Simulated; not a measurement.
# Pa, PBE: a self-consistent calculation at fixed positions

Program: an electronic-structure code (development build), plane waves with its own PAW datasets. The cell matches entry 1537782 of the Crystallography Open Database, at 0.995 times its volume per atom.

## Input

Lengths are in Å, energies in eV and positions fractional. Keys for the starting density, mixing and convergence are left out.

```yaml
crystal:
  lattice:
    - [-1.966432, 1.966432, 1.619063]
    - [1.966432, -1.966432, 1.619063]
    - [1.966432, 1.966432, -1.619063]
  atoms:
    - { symbol: Pa, position: [0.0, 0.0, 0.0] }
kpoints:
  mp_grid: { grid: [7, 7, 6], shift: [0.5, 0.5, 0.0] }
magnetization:
  spin_polarized: false
scf:
  occupations: { method: fermi_dirac }
  lower_state_search: "off"
hamiltonian:
  pseudopotentials: { kind: paw }
  xc: pbe
basis:
  ecutwfc: 420
```

## Result

- Free energy: -13647.8391 eV per cell, -13647.8391 eV per atom (its zero depends on the PAW datasets)
- Energy extrapolated to zero smearing: -13647.7985 eV per cell
- Valence electrons: 13
- k-points at the start of the run: 88
- Spin: not polarised

Electrons near each atom are the smooth valence density's integral over a sphere (radii in Å: Pa 1.40). The spheres may overlap, only waves up to 11 Å⁻¹ are summed, and the values aren't ionic charges.

| Atom | Electrons |
|---|---|
| Pa 1 | 10.01 |

Long-wave Fourier components of the smooth valence density, as its integral over the cell times exp(-iG·r), in electrons:

| h k l | d, Å | Re | Im |
|---|---|---|---|
| 0 0 1 | 2.781 | 4.00 | 0.00 |
| 1 -1 0 | 2.781 | 4.01 | 0.00 |
| 1 0 0 | 2.500 | 3.11 | 0.00 |
| 0 1 0 | 2.500 | 3.11 | 0.00 |
| 0 1 -1 | 2.500 | 3.11 | 0.00 |
| 1 0 -1 | 2.500 | 3.11 | 0.00 |
| 1 -1 1 | 1.966 | 1.48 | 0.00 |
| 1 -1 -1 | 1.966 | 1.48 | 0.00 |
| 1 1 -1 | 1.619 | 0.56 | 0.00 |
| 0 1 1 | 1.546 | 0.36 | 0.00 |
| 0 1 -2 | 1.546 | 0.36 | 0.00 |
| 1 0 1 | 1.546 | 0.36 | 0.00 |
| 1 0 -2 | 1.546 | 0.36 | 0.00 |
| 1 -2 0 | 1.546 | 0.36 | 0.00 |

This state isn't known to be the ground state.
